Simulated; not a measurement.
# ISr2N, PBE: a self-consistent calculation at fixed positions

Program: an electronic-structure code (development build), plane waves with its own PAW datasets. The cell matches entry 2215222 of the Crystallography Open Database, at 0.985 times its volume per atom.

## Input

Lengths are in Å, energies in eV and positions fractional. Keys for the starting density, mixing and convergence are left out.

```yaml
crystal:
  lattice:
    - [3.984185, 0.0, 0.0]
    - [-1.992092, 3.45041, 0.0]
    - [0.0, -2.30027, 7.645249]
  atoms:
    - { symbol: I, position: [0.0, 0.0, 0.0] }
    - { symbol: Sr, position: [0.22397, 0.44794, 0.67191] }
    - { symbol: Sr, position: [0.77603, 0.55206, 0.32809] }
    - { symbol: "N", position: [0.5, 0.0, 0.5] }
kpoints:
  mp_grid: { grid: [5, 5, 3], shift: [0.0, 0.5, 0.5] }
magnetization:
  spin_polarized: false
scf:
  occupations: { method: fermi_dirac }
  lower_state_search: "off"
hamiltonian:
  pseudopotentials: { kind: paw }
  xc: pbe
basis:
  ecutwfc: 420
```

## Result

- Free energy: -14989.6802 eV per cell, -3747.4201 eV per atom (its zero depends on the PAW datasets)
- Energy extrapolated to zero smearing: -14989.6802 eV per cell
- Valence electrons: 42
- k-points at the start of the run: 24
- Spin: not polarised

Electrons near each atom are the smooth valence density's integral over a sphere (radii in Å: I 1.40, Sr 1.40, N 1.02). The spheres may overlap, only waves up to 11 Å⁻¹ are summed, and the values aren't ionic charges.

| Atom | Electrons |
|---|---|
| I 1 | 15.21 |
| Sr 2 | 8.12 |
| Sr 3 | 8.12 |
| N 4 | 4.66 |

Long-wave Fourier components of the smooth valence density, as its integral over the cell times exp(-iG·r), in electrons:

| h k l | d, Å | Re | Im |
|---|---|---|---|
| 0 0 1 | 7.645 | 2.48 | 0.00 |
| 0 0 2 | 3.823 | 9.86 | 0.00 |
| 0 1 -1 | 3.412 | 8.98 | 0.00 |
| 1 0 0 | 3.412 | 8.98 | 0.00 |
| 1 -1 0 | 3.412 | 8.98 | 0.00 |
| 0 1 0 | 3.304 | 5.01 | 0.00 |
| 1 0 -1 | 3.304 | 5.01 | 0.00 |
| 1 -1 1 | 3.304 | 5.01 | 0.00 |
| 0 1 -2 | 2.956 | 20.8 | 0.00 |
| 1 0 1 | 2.956 | 20.8 | 0.00 |
| 1 -1 -1 | 2.956 | 20.8 | 0.00 |
| 0 1 1 | 2.757 | 12.3 | 0.00 |
| 1 0 -2 | 2.757 | 12.3 | 0.00 |
| 1 -1 2 | 2.757 | 12.3 | 0.00 |

This state isn't known to be the ground state.
